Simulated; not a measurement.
# TmB2, r2SCAN: a self-consistent calculation at fixed positions

Program: an electronic-structure code (development build), plane waves with its own PAW datasets. The cell is a known structure type with other elements put in, at an estimated volume. It was generated, and needn't be a real material.

## Input

Lengths are in Å, energies in eV and positions fractional. Keys for the starting density, mixing and convergence are left out.

```yaml
crystal:
  lattice:
    - [1.661165, 2.877223, 0.0]
    - [-1.661165, 2.877223, 0.0]
    - [0.0, 0.0, 3.712572]
  atoms:
    - { symbol: Tm, position: [0.0, 0.0, 0.0] }
    - { symbol: B, position: [0.3333, 0.3334, 0.5] }
    - { symbol: B, position: [0.6666, 0.6667, 0.5] }
kpoints:
  mp_grid: { grid: [6, 6, 5], shift: [0.0, 0.0, 0.5] }
magnetization:
  spin_polarized: false
scf:
  occupations: { method: fermi_dirac }
  lower_state_search: standard
hamiltonian:
  pseudopotentials: { kind: paw }
  xc: r2scan
basis:
  ecutwfc: 500
```

## Result

- Free energy: -13236.5234 eV per cell, -4412.1745 eV per atom (its zero depends on the PAW datasets)
- Energy extrapolated to zero smearing: -13236.3700 eV per cell
- Valence electrons: 29
- k-points at the start of the run: 39
- Spin: not polarised

Electrons near each atom are the smooth valence density's integral over a sphere (radii in Å: Tm 1.40, B 1.15). The spheres may overlap, only waves up to 11 Å⁻¹ are summed, and the values aren't ionic charges.

| Atom | Electrons |
|---|---|
| Tm 1 | 21.06 |
| B 2 | 2.89 |
| B 3 | 2.89 |

Long-wave Fourier components of the smooth valence density, as its integral over the cell times exp(-iG·r), in electrons:

| h k l | d, Å | Re | Im |
|---|---|---|---|
| 0 0 1 | 3.713 | 13.9 | 0.00 |
| 1 1 0 | 2.877 | 14.0 | 0.00 |
| 0 1 0 | 2.877 | 14.0 | 0.00 |
| 1 0 0 | 2.877 | 14.0 | 0.00 |
| 1 1 1 | 2.274 | 13.8 | 0.00 |
| 1 1 -1 | 2.274 | 13.8 | 0.00 |
| 0 1 1 | 2.274 | 13.8 | 0.00 |
| 0 1 -1 | 2.274 | 13.8 | 0.00 |
| 1 0 1 | 2.274 | 13.8 | 0.00 |
| 1 0 -1 | 2.274 | 13.8 | 0.00 |
| 0 0 2 | 1.856 | 11.2 | 0.00 |
| 1 2 0 | 1.661 | 9.57 | 0.00 |
| 2 1 0 | 1.661 | 9.57 | 0.00 |
| 1 -1 0 | 1.661 | 9.57 | 0.00 |

This state isn't known to be the ground state.
